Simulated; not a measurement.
# S, revPBE: a self-consistent calculation at fixed positions

Program: an electronic-structure code (development build), plane waves with its own PAW datasets. The system is an isolated atom, molecule or cluster in a periodic box.

## Input

Lengths are in Å, energies in eV and positions fractional. Keys for the starting density, mixing and convergence are left out.

```yaml
crystal:
  lattice:
    - [10.369558, 0.0, 0.0]
    - [0.0, 10.966097, 0.0]
    - [0.0, 0.0, 10.5467]
  atoms:
    - { symbol: S, position: [0.87837, 0.084876, 0.70905] }
kpoints:
  mp_grid: { grid: [1, 1, 1], shift: [0.0, 0.0, 0.0] }
magnetization:
  spin_polarized: false
scf:
  occupations: { method: methfessel_paxton, width: 0.0208 }
  lower_state_search: "off"
hamiltonian:
  pseudopotentials: { kind: paw }
  xc: revpbe
basis:
  ecutwfc: 420
```

## Result

- Free energy: -900.7519 eV per cell, -900.7519 eV per atom (its zero depends on the PAW datasets)
- Energy extrapolated to zero smearing: -900.7480 eV per cell
- Valence electrons: 6
- k-points at the start of the run: 1
- Spin: not polarised

Electrons near each atom are the smooth valence density's integral over a sphere (radii in Å: S 1.32). The spheres may overlap, only waves up to 11 Å⁻¹ are summed, and the values aren't ionic charges.

| Atom | Electrons |
|---|---|
| S 1 | 4.70 |

Long-wave Fourier components of the smooth valence density, as its integral over the cell times exp(-iG·r), in electrons:

| h k l | d, Å | Re | Im |
|---|---|---|---|
| 0 1 0 | 10.966 | 4.82 | -2.85 |
| 0 0 1 | 10.547 | -1.42 | 5.38 |
| 1 0 0 | 10.370 | 4.01 | 3.84 |
| 0 1 1 | 7.602 | 1.42 | 5.00 |
| 0 1 -1 | 7.602 | -3.70 | -3.66 |
| 1 1 0 | 7.535 | 5.05 | 1.19 |
| 1 -1 0 | 7.535 | 1.40 | 4.99 |
| 1 0 1 | 7.394 | -4.40 | 2.69 |
| 1 0 -1 | 7.394 | 2.50 | -4.51 |
| 1 1 1 | 6.131 | -2.26 | 4.25 |
| 1 1 -1 | 6.131 | -0.13 | -4.82 |
| 1 -1 1 | 6.131 | -4.82 | 0.08 |
| 1 -1 -1 | 6.131 | 4.15 | -2.44 |
| 0 2 0 | 5.483 | 2.21 | -4.00 |

This state isn't known to be the ground state.
